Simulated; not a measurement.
# Ba2LaOsO6, PBE: a self-consistent calculation at fixed positions

Program: an electronic-structure code (development build), plane waves with its own PAW datasets. The cell is a known structure type with other elements put in, at an estimated volume. It was generated, and needn't be a real material.

## Input

Lengths are in Å, energies in eV and positions fractional. Keys for the starting density, mixing and convergence are left out.

```yaml
crystal:
  lattice:
    - [0.0, 4.290588, 4.290588]
    - [4.290588, 0.0, 4.290588]
    - [4.290588, 4.290588, 0.0]
  atoms:
    - { symbol: Ba, position: [0.25, 0.25, 0.25] }
    - { symbol: Ba, position: [0.75, 0.75, 0.75] }
    - { symbol: La, position: [0.5, 0.5, 0.5] }
    - { symbol: Os, position: [0.0, 0.0, 0.0] }
    - { symbol: O, position: [0.767, 0.233, 0.233] }
    - { symbol: O, position: [0.233, 0.767, 0.233] }
    - { symbol: O, position: [0.233, 0.767, 0.767] }
    - { symbol: O, position: [0.767, 0.233, 0.767] }
    - { symbol: O, position: [0.233, 0.233, 0.767] }
    - { symbol: O, position: [0.767, 0.767, 0.233] }
kpoints:
  mp_grid: { grid: [4, 4, 4], shift: [0.0, 0.0, 0.0] }
magnetization:
  spin_polarized: false
scf:
  occupations: { method: fermi_dirac }
  lower_state_search: "off"
hamiltonian:
  pseudopotentials: { kind: paw }
  xc: pbe
basis:
  ecutwfc: 420
```

## Result

- Free energy: -32947.1016 eV per cell, -3294.7102 eV per atom (its zero depends on the PAW datasets)
- Energy extrapolated to zero smearing: -32946.9841 eV per cell
- Valence electrons: 83
- k-points at the start of the run: 8
- Spin: not polarised

Electrons near each atom are the smooth valence density's integral over a sphere (radii in Å: Ba 1.40, La 1.40, Os 1.40, O 0.95). The spheres may overlap, only waves up to 11 Å⁻¹ are summed, and the values aren't ionic charges.

| Atom | Electrons |
|---|---|
| Ba 1 | 7.33 |
| Ba 2 | 7.33 |
| La 3 | 8.58 |
| Os 4 | 15.27 |
| O 5 | 5.67 |
| O 6 | 5.67 |
| O 7 | 5.67 |
| O 8 | 5.67 |
| O 9 | 5.67 |
| O 10 | 5.67 |

Long-wave Fourier components of the smooth valence density, as the integral over the cell of the density times exp(-iG·r), in electrons:

| h k l | d, Å | Re | Im |
|---|---|---|---|
| 0 0 1 | 4.954 | 8.69 | 0.00 |
| 0 1 0 | 4.954 | 8.69 | 0.00 |
| 1 0 0 | 4.954 | 8.69 | 0.00 |
| 1 1 1 | 4.954 | 8.69 | 0.00 |
| 0 1 1 | 4.291 | 17.8 | 0.00 |
| 1 0 1 | 4.291 | 17.8 | 0.00 |
| 1 1 0 | 4.291 | 17.8 | 0.00 |
| 0 1 -1 | 3.034 | 11.4 | 0.00 |
| 1 0 -1 | 3.034 | 11.4 | 0.00 |
| 1 1 2 | 3.034 | 11.4 | 0.00 |
| 1 2 1 | 3.034 | 11.4 | 0.00 |
| 1 -1 0 | 3.034 | 11.4 | 0.00 |
| 2 1 1 | 3.034 | 11.4 | 0.00 |
| 0 1 2 | 2.587 | 3.61 | 0.00 |

This state isn't known to be the ground state.
